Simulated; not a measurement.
# Ce2Si2Br2, PBE: a self-consistent calculation at fixed positions

Program: an electronic-structure code (development build), plane waves with its own PAW datasets. The cell is a known structure type with other elements put in, then strained and with its atoms displaced. It was generated, and needn't be a real material.

## Input

Lengths are in Å, energies in eV and positions fractional. Keys for the starting density, mixing and convergence are left out.

```yaml
crystal:
  lattice:
    - [4.615659, -0.008969, 0.001465]
    - [-0.008969, 4.622599, 0.001704]
    - [0.002445, 0.002844, 7.70907]
  atoms:
    - { symbol: Ce, position: [0.261, 0.269756, 0.681369] }
    - { symbol: Ce, position: [0.75128, 0.744141, 0.322177] }
    - { symbol: Si, position: [0.210698, 0.238372, 0.182671] }
    - { symbol: Si, position: [0.744258, 0.735351, 0.829914] }
    - { symbol: Br, position: [0.735927, 0.237246, 0.982768] }
    - { symbol: Br, position: [0.247551, 0.763879, 0.002347] }
kpoints:
  mp_grid: { grid: [4, 4, 3], shift: [0.5, 0.0, 0.5] }
magnetization:
  spin_polarized: false
scf:
  occupations: { method: fermi_dirac }
  lower_state_search: "off"
hamiltonian:
  pseudopotentials: { kind: paw }
  xc: pbe
basis:
  ecutwfc: 420
```

## Result

- Free energy: -19986.9610 eV per cell, -3331.1602 eV per atom (its zero depends on the PAW datasets)
- Energy extrapolated to zero smearing: -19986.6059 eV per cell
- Valence electrons: 46
- k-points at the start of the run: 24
- Spin: not polarised

Electrons near each atom are the smooth valence density's integral over a sphere (radii in Å: Ce 1.40, Si 1.40, Br 1.40). The spheres may overlap, only waves up to 11 Å⁻¹ are summed, and the values aren't ionic charges.

| Atom | Electrons |
|---|---|
| Ce 1 | 9.23 |
| Ce 2 | 9.21 |
| Si 3 | 3.05 |
| Si 4 | 3.11 |
| Br 5 | 6.21 |
| Br 6 | 6.20 |

Long-wave Fourier components of the smooth valence density, as its integral over the cell times exp(-iG·r), in electrons:

| h k l | d, Å | Re | Im |
|---|---|---|---|
| 0 0 1 | 7.709 | 6.36 | 0.53 |
| 0 1 0 | 4.623 | -0.48 | 0.02 |
| 1 0 0 | 4.616 | -0.31 | 0.04 |
| 0 1 1 | 3.966 | 10.0 | -0.81 |
| 0 1 -1 | 3.963 | -7.83 | 0.81 |
| 1 0 1 | 3.961 | 8.02 | -1.06 |
| 1 0 -1 | 3.959 | -7.99 | 1.01 |
| 0 0 2 | 3.854 | -2.62 | 1.13 |
| 1 -1 0 | 3.273 | 6.43 | -0.16 |
| 1 1 0 | 3.260 | -6.27 | 0.58 |
| 1 -1 -1 | 3.012 | -8.34 | -0.05 |
| 1 -1 1 | 3.012 | -8.71 | -0.52 |
| 1 1 1 | 3.003 | 7.31 | 0.07 |
| 1 1 -1 | 3.001 | 9.57 | -0.48 |

This state isn't known to be the ground state.
